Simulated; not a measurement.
# Ba2Ti2O6, PBE +U: a self-consistent calculation at fixed positions

Program: an electronic-structure code (development build), plane waves with its own PAW datasets. The cell matches entry 1507756 of the Crystallography Open Database, at 1.010 times its volume per atom.

## Input

Lengths are in Å, energies in eV and positions fractional. Keys for the starting density, mixing and convergence are left out.

```yaml
crystal:
  lattice:
    - [4.01329465, 4.01329465, 0.0]
    - [0.0, 4.01329465, 4.03045192]
    - [4.01329465, 0.0, 4.03045192]
  atoms:
    - { symbol: Ba, position: [0.0, 0.0, 0.0] }
    - { symbol: Ba, position: [0.5, 0.5, 0.5] }
    - { symbol: Ti, position: [0.259, 0.241, 0.241] }
    - { symbol: Ti, position: [0.759, 0.741, 0.741] }
    - { symbol: O, position: [0.492, 0.008, 0.008] }
    - { symbol: O, position: [0.992, 0.508, 0.508] }
    - { symbol: O, position: [0.4925, 0.5075, 0.0075] }
    - { symbol: O, position: [0.9925, 0.0075, 0.5075] }
    - { symbol: O, position: [0.4925, 0.0075, 0.5075] }
    - { symbol: O, position: [0.9925, 0.5075, 0.0075] }
kpoints:
  mp_grid: { grid: [4, 4, 4], shift: [0.0, 0.5, 0.5] }
magnetization:
  spin_polarized: true
scf:
  occupations: { method: fermi_dirac }
hamiltonian:
  pseudopotentials: { kind: paw }
  xc: pbe
  hubbard:
    projectors: all-electron-ortho-atomic
    sites: [{ species: Ti, l: d, u: 2.46, j: 0.85 }]
total_charge: 1
basis:
  ecutwfc: 420
```

## Result

- Free energy: -20326.3172 eV per cell, -2032.6317 eV per atom (its zero depends on the PAW datasets)
- Energy extrapolated to zero smearing: -20326.2264 eV per cell
- Valence electrons: 79
- k-points at the start of the run: 11
- Spin: collinear, with every site's spin moment under 0.01 μB

Electrons near each atom are the smooth valence density's integral over a sphere (radii in Å: Ba 1.40, Ti 1.40, O 0.95). The spheres may overlap, only waves up to 11 Å⁻¹ are summed, and the values aren't ionic charges.

| Atom | Electrons |
|---|---|
| Ba 1 | 7.40 |
| Ba 2 | 7.40 |
| Ti 3 | 11.58 |
| Ti 4 | 11.58 |
| O 5 | 5.65 |
| O 6 | 5.65 |
| O 7 | 5.64 |
| O 8 | 5.64 |
| O 9 | 5.64 |
| O 10 | 5.64 |

Long-wave Fourier components of the smooth valence density, as its integral over the cell times exp(-iG·r), in electrons:

| h k l | d, Å | Re | Im |
|---|---|---|---|
| 0 1 1 | 4.030 | -16.7 | -1.08 |
| 1 0 1 | 4.013 | -16.9 | 0.00 |
| 1 1 0 | 4.013 | -16.9 | 0.00 |
| 1 0 -1 | 2.844 | 11.1 | -2.46 |
| 1 1 2 | 2.844 | 11.1 | 2.46 |
| 1 2 1 | 2.844 | 11.1 | 2.46 |
| 1 -1 0 | 2.844 | 11.1 | -2.46 |
| 0 1 -1 | 2.838 | 11.1 | 0.00 |
| 2 1 1 | 2.838 | 11.1 | 0.00 |
| 0 0 2 | 2.320 | 14.0 | -3.42 |
| 0 2 0 | 2.320 | 14.0 | -3.42 |
| 2 0 0 | 2.320 | 14.0 | 3.42 |
| 2 2 2 | 2.320 | 14.0 | -3.42 |
| 0 2 2 | 2.015 | 29.2 | -1.41 |

This state isn't known to be the ground state.
